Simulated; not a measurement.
# La3InBr3, a composed functional: a self-consistent calculation at fixed positions

Program: an electronic-structure code (development build), plane waves with its own PAW datasets. The cell is a known structure type with other elements put in, then strained and with its atoms displaced. It was generated, and needn't be a real material.

## Input

Lengths are in Å, energies in eV and positions fractional. Keys for the starting density, mixing and convergence are left out.

```yaml
crystal:
  lattice:
    - [5.97734, -0.006872, -0.003267]
    - [-0.006872, 5.968445, -0.007879]
    - [-0.003267, -0.007879, 5.976404]
  atoms:
    - { symbol: La, position: [0.503286, 0.510431, 0.988993] }
    - { symbol: La, position: [3.0e-06, 0.496745, 0.49793] }
    - { symbol: La, position: [0.497459, 0.000197, 0.493311] }
    - { symbol: In, position: [0.490344, 0.493591, 0.50065] }
    - { symbol: Br, position: [0.50621, 0.993741, 8.1e-05] }
    - { symbol: Br, position: [0.001777, 0.497161, 0.995357] }
    - { symbol: Br, position: [0.002969, 0.991629, 0.494591] }
kpoints:
  mp_grid: { grid: [3, 3, 3], shift: [0.5, 0.5, 0.5] }
magnetization:
  spin_polarized: false
scf:
  occupations: { method: fermi_dirac }
  lower_state_search: "off"
hamiltonian:
  pseudopotentials: { kind: paw }
  xc: { exchange: rpbe, correlation: pbe }
total_charge: -1
basis:
  ecutwfc: 420
```

## Result

- Free energy: -32751.6067 eV per cell, -4678.8010 eV per atom (its zero depends on the PAW datasets)
- Energy extrapolated to zero smearing: -32751.5525 eV per cell
- Valence electrons: 68
- k-points at the start of the run: 14
- Spin: not polarised

Electrons near each atom are the smooth valence density's integral over a sphere (radii in Å: La 1.40, In 1.40, Br 1.40). The spheres may overlap, only waves up to 11 Å⁻¹ are summed, and the values aren't ionic charges.

| Atom | Electrons |
|---|---|
| La 1 | 8.39 |
| La 2 | 8.39 |
| La 3 | 8.39 |
| In 4 | 11.90 |
| Br 5 | 6.25 |
| Br 6 | 6.24 |
| Br 7 | 6.24 |

Long-wave Fourier components of the smooth valence density, as its integral over the cell times exp(-iG·r), in electrons:

| h k l | d, Å | Re | Im |
|---|---|---|---|
| 1 0 0 | 5.977 | -14.1 | -0.59 |
| 0 0 1 | 5.976 | -14.1 | 0.13 |
| 0 1 0 | 5.968 | -14.1 | 0.33 |
| 0 1 -1 | 4.229 | -0.90 | 1.76 |
| 1 0 -1 | 4.229 | -0.94 | 1.35 |
| 1 -1 0 | 4.228 | -0.95 | 0.68 |
| 1 0 1 | 4.224 | -0.96 | 0.73 |
| 1 1 0 | 4.219 | -1.01 | 0.32 |
| 0 1 1 | 4.218 | -0.92 | -0.14 |
| 1 -1 1 | 3.454 | -4.33 | 1.12 |
| 1 1 -1 | 3.451 | -4.32 | -1.70 |
| 1 -1 -1 | 3.450 | -4.27 | 0.26 |
| 1 1 1 | 3.442 | -4.26 | -0.84 |
| 2 0 0 | 2.989 | 27.8 | 0.48 |

This state isn't known to be the ground state.
